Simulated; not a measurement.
# Nb2P2S2, PBE: a self-consistent calculation at fixed positions

Program: an electronic-structure code (development build), plane waves with its own PAW datasets. The cell matches entry 4343765 of the Crystallography Open Database, at 0.978 times its volume per atom.

## Input

Lengths are in Å, energies in eV and positions fractional. Keys for the starting density, mixing and convergence are left out.

```yaml
crystal:
  lattice:
    - [0.0, 0.0, 4.689759]
    - [3.412358, 0.0, 0.0]
    - [1.706179, 5.895697, -2.344879]
  atoms:
    - { symbol: Nb, position: [0.6232, 0.8768, 0.2464], spin: 1, spin_axis: [0.67277, 0.26813, 0.68956] }
    - { symbol: Nb, position: [0.3768, 0.1232, 0.7536], spin: 1, spin_axis: [-0.87263, 0.13929, -0.4681] }
    - { symbol: P, position: [0.235, 0.5, 0.0] }
    - { symbol: P, position: [0.765, 0.5, 0.0] }
    - { symbol: S, position: [0.212, 0.788, 0.424] }
    - { symbol: S, position: [0.788, 0.212, 0.576] }
kpoints:
  mp_grid: { grid: [4, 6, 3], shift: [0.5, 0.5, 0.0] }
magnetization:
  noncollinear: true
  spin_orbit: false
scf:
  occupations: { method: fermi_dirac }
hamiltonian:
  pseudopotentials: { kind: paw }
  xc: pbe
basis:
  ecutwfc: 420
```

## Result

- Free energy: -12425.1163 eV per cell, -2070.8527 eV per atom (its zero depends on the PAW datasets)
- Energy extrapolated to zero smearing: -12425.0557 eV per cell
- Valence electrons: 48
- k-points at the start of the run: 36
- Spin: spinor wavefunctions, with every site's spin moment under 0.01 μB

Electrons near each atom are the smooth valence density's integral over a sphere (radii in Å: Nb 1.40, P 1.39, S 1.32). The spheres may overlap, only waves up to 11 Å⁻¹ are summed, and the values aren't ionic charges.

| Atom | Electrons |
|---|---|
| Nb 1 | 11.53 |
| Nb 2 | 11.53 |
| P 3 | 4.99 |
| P 4 | 4.99 |
| S 5 | 5.48 |
| S 6 | 5.48 |

Long-wave Fourier components of the smooth valence density, as its integral over the cell times exp(-iG·r), in electrons:

| h k l | d, Å | Re | Im |
|---|---|---|---|
| 0 0 1 | 5.896 | -0.44 | 0.00 |
| 1 0 0 | 4.358 | -10.8 | 0.00 |
| 1 0 -1 | 4.358 | -10.8 | 0.00 |
| 0 1 0 | 3.278 | 7.84 | 0.00 |
| 0 1 1 | 3.278 | 7.84 | 0.00 |
| 1 0 1 | 3.012 | 5.98 | 0.00 |
| 1 0 -2 | 3.012 | 5.98 | 0.00 |
| 0 0 2 | 2.948 | -6.83 | 0.00 |
| 1 1 0 | 2.759 | -8.03 | 0.00 |
| 1 -1 -1 | 2.759 | -8.04 | 0.00 |
| 0 1 2 | 2.577 | -12.4 | 0.00 |
| 0 1 -1 | 2.577 | -12.4 | 0.00 |
| 1 1 1 | 2.499 | -3.62 | 0.00 |
| 1 1 -1 | 2.499 | -3.62 | 0.00 |

This state isn't known to be the ground state.
